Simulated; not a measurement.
# PuPd3, a composed functional: a self-consistent calculation at fixed positions

Program: an electronic-structure code (development build), plane waves with its own PAW datasets. The cell matches entry 1523567 of the Crystallography Open Database, at 1.024 times its volume per atom.

## Input

Lengths are in Å, energies in eV and positions fractional. Keys for the starting density, mixing and convergence are left out.

```yaml
crystal:
  lattice:
    - [4.12778091, 0.0, 0.0]
    - [0.0, 4.12778091, 0.0]
    - [0.0, 0.0, 4.12778091]
  atoms:
    - { symbol: Pu, position: [0.0, 0.0, 0.0] }
    - { symbol: Pd, position: [0.0, 0.5, 0.5] }
    - { symbol: Pd, position: [0.5, 0.0, 0.5] }
    - { symbol: Pd, position: [0.5, 0.5, 0.0] }
kpoints:
  mp_grid: { grid: [4, 4, 4], shift: [0.0, 0.0, 0.0] }
magnetization:
  spin_polarized: false
scf:
  occupations: { method: tetrahedron }
hamiltonian:
  pseudopotentials: { kind: paw }
  xc: { exchange: r2scan, correlation: pbe }
basis:
  ecutwfc: 500
```

## Result

- Free energy: -36032.1617 eV per cell, -9008.0404 eV per atom (its zero depends on the PAW datasets)
- Valence electrons: 70
- k-points at the start of the run: 36 (the crystal's symmetry wasn't imposed)
- Spin: not polarised

Electrons near each atom are the smooth valence density's integral over a sphere (radii in Å: Pu 1.40, Pd 1.40). The spheres may overlap, only waves up to 11 Å⁻¹ are summed, and the values aren't ionic charges.

| Atom | Electrons |
|---|---|
| Pu 1 | 13.33 |
| Pd 2 | 17.38 |
| Pd 3 | 17.38 |
| Pd 4 | 17.38 |

Long-wave Fourier components of the smooth valence density, as the integral over the cell of the density times exp(-iG·r), in electrons:

| h k l | d, Å | Re | Im |
|---|---|---|---|
| 0 0 1 | 4.128 | -3.92 | 0.00 |
| 0 1 0 | 4.128 | -3.92 | 0.00 |
| 1 0 0 | 4.128 | -3.92 | 0.00 |
| 0 1 1 | 2.919 | -4.28 | 0.00 |
| 0 1 -1 | 2.919 | -4.30 | 0.00 |
| 1 0 1 | 2.919 | -4.28 | 0.00 |
| 1 0 -1 | 2.919 | -4.30 | 0.00 |
| 1 1 0 | 2.919 | -4.28 | 0.00 |
| 1 -1 0 | 2.919 | -4.30 | 0.00 |
| 1 1 1 | 2.383 | 33.1 | 0.00 |
| 1 1 -1 | 2.383 | 33.1 | 0.00 |
| 1 -1 1 | 2.383 | 33.1 | 0.00 |
| 1 -1 -1 | 2.383 | 33.1 | 0.00 |
| 0 0 2 | 2.064 | 27.1 | 0.00 |

This state isn't known to be the ground state.
